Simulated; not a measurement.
# O6Cu3LuBa2, PBE: a self-consistent calculation at fixed positions

Program: an electronic-structure code (development build), plane waves with its own PAW datasets. The cell is strained, with displaced atoms. It was generated, and needn't be a real material.

## Input

Lengths are in Å, energies in eV and positions fractional. Keys for the starting density, mixing and convergence are left out.

```yaml
crystal:
  lattice:
    - [3.893216, 0.008552, 0.049135]
    - [0.008552, 3.910201, 0.035038]
    - [0.151516, 0.108045, 11.706443]
  atoms:
    - { symbol: O, position: [0.006858, 0.993471, 0.15218] }
    - { symbol: O, position: [0.012298, 0.985551, 0.85046] }
    - { symbol: Cu, position: [0.99518, 0.009554, 0.363443] }
    - { symbol: Cu, position: [0.981382, 0.028688, 0.635706] }
    - { symbol: Lu, position: [0.509748, 0.490186, 0.501242] }
    - { symbol: Ba, position: [0.500974, 0.493367, 0.200241] }
    - { symbol: Ba, position: [0.489347, 0.4906, 0.802438] }
    - { symbol: Cu, position: [0.994712, 0.007461, 0.001184] }
    - { symbol: O, position: [0.994512, 0.484715, 0.377097] }
    - { symbol: O, position: [0.508885, 0.996505, 0.381167] }
    - { symbol: O, position: [0.985984, 0.515689, 0.611345] }
    - { symbol: O, position: [0.494347, 0.003076, 0.620294] }
kpoints:
  mp_grid: { grid: [5, 5, 2], shift: [0.0, 0.0, 0.0] }
magnetization:
  spin_polarized: false
scf:
  occupations: { method: fermi_dirac }
  lower_state_search: "off"
hamiltonian:
  pseudopotentials: { kind: paw }
  xc: pbe
basis:
  ecutwfc: 420
```

## Result

- Free energy: -49918.9172 eV per cell, -4159.9098 eV per atom (its zero depends on the PAW datasets)
- Energy extrapolated to zero smearing: -49918.8608 eV per cell
- Valence electrons: 138
- k-points at the start of the run: 26
- Spin: not polarised

Electrons near each atom are the smooth valence density's integral over a sphere (radii in Å: O 0.95, Cu 1.40, Lu 1.40, Ba 1.40). The spheres may overlap, only waves up to 11 Å⁻¹ are summed, and the values aren't ionic charges.

| Atom | Electrons |
|---|---|
| O 1 | 5.64 |
| O 2 | 5.64 |
| Cu 3 | 19.16 |
| Cu 4 | 19.09 |
| Lu 5 | 22.94 |
| Ba 6 | 7.40 |
| Ba 7 | 7.39 |
| Cu 8 | 19.36 |
| O 9 | 5.68 |
| O 10 | 5.68 |
| O 11 | 5.69 |
| O 12 | 5.68 |

Long-wave Fourier components of the smooth valence density, as its integral over the cell times exp(-iG·r), in electrons:

| h k l | d, Å | Re | Im |
|---|---|---|---|
| 0 0 1 | 11.702 | -34.7 | -0.41 |
| 0 0 2 | 5.851 | 21.3 | -0.31 |
| 0 1 0 | 3.910 | 28.4 | -5.60 |
| 0 0 3 | 3.901 | 17.4 | 1.35 |
| 1 0 0 | 3.892 | 28.5 | 3.88 |
| 0 1 1 | 3.728 | 18.2 | 2.92 |
| 1 0 1 | 3.722 | 16.8 | -3.89 |
| 0 1 -1 | 3.688 | 16.6 | 3.29 |
| 1 0 -1 | 3.665 | 17.5 | -2.42 |
| 1 0 2 | 3.280 | -1.96 | 1.93 |
| 0 1 2 | 3.278 | -5.26 | -1.04 |
| 0 1 -2 | 3.224 | -2.79 | -1.23 |
| 1 0 -2 | 3.203 | -4.97 | 1.57 |
| 0 0 4 | 2.925 | -18.8 | -2.16 |

This state isn't known to be the ground state.
